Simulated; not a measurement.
# Br5Gd2, r2SCAN: a self-consistent calculation at fixed positions

Program: an electronic-structure code (development build), plane waves with its own PAW datasets. The cell is a crystal's, with a point defect. It was generated, and needn't be a real material.

## Input

Lengths are in Å, energies in eV and positions fractional. Keys for the starting density, mixing and convergence are left out.

```yaml
crystal:
  lattice:
    - [3.692245, 6.389977, -0.018513]
    - [3.852629, -6.482577, -0.056046]
    - [2.579577, -0.050055, -6.450833]
  atoms:
    - { symbol: Br, position: [0.788142, 0.792042, 0.201875] }
    - { symbol: Br, position: [0.41775, 0.097083, 0.247179] }
    - { symbol: Br, position: [0.90962, 0.590068, 0.723028] }
    - { symbol: Br, position: [0.588901, 0.924924, 0.762646] }
    - { symbol: Br, position: [0.07667, 0.4038, 0.22933] }
    - { symbol: Gd, position: [0.165659, 0.828281, 0.990583] }
    - { symbol: Gd, position: [0.819589, 0.156712, 0.021239] }
kpoints:
  mp_grid: { grid: [3, 3, 3], shift: [0.0, 0.5, 0.5] }
magnetization:
  spin_polarized: false
scf:
  occupations: { method: fermi_dirac, width: 0.0833 }
  lower_state_search: standard
hamiltonian:
  pseudopotentials: { kind: paw }
  xc: r2scan
basis:
  ecutwfc: 500
```

## Result

- Free energy: -32654.6004 eV per cell, -4664.9429 eV per atom (its zero depends on the PAW datasets)
- Energy extrapolated to zero smearing: -32654.4514 eV per cell
- Valence electrons: 71
- k-points at the start of the run: 14
- Spin: not polarised

Electrons near each atom are the smooth valence density's integral over a sphere (radii in Å: Br 1.40, Gd 1.40). The spheres may overlap, only waves up to 11 Å⁻¹ are summed, and the values aren't ionic charges.

| Atom | Electrons |
|---|---|
| Br 1 | 6.20 |
| Br 2 | 6.10 |
| Br 3 | 6.07 |
| Br 4 | 6.12 |
| Br 5 | 6.12 |
| Gd 6 | 15.68 |
| Gd 7 | 15.74 |

Long-wave Fourier components of the smooth valence density, as its integral over the cell times exp(-iG·r), in electrons:

| h k l | d, Å | Re | Im |
|---|---|---|---|
| 1 -1 0 | 6.435 | -21.1 | -0.26 |
| 0 0 1 | 6.425 | 32.6 | -6.86 |
| 0 1 0 | 6.188 | 17.2 | 5.58 |
| 1 0 0 | 6.081 | 15.3 | 7.06 |
| 0 1 1 | 5.485 | 6.79 | -0.24 |
| 1 0 1 | 5.389 | 9.54 | -0.24 |
| 1 -1 -1 | 4.559 | -15.2 | 5.98 |
| 1 -1 1 | 4.534 | -10.4 | -2.89 |
| 0 1 -1 | 3.850 | 20.8 | 2.93 |
| 1 0 -1 | 3.832 | 13.8 | 2.78 |
| 1 1 1 | 3.715 | 24.3 | 5.30 |
| 1 -2 0 | 3.689 | -23.8 | -2.62 |
| 2 -1 0 | 3.621 | -22.9 | 2.74 |
| 1 -2 -1 | 3.528 | -5.08 | 0.27 |

This state isn't known to be the ground state.
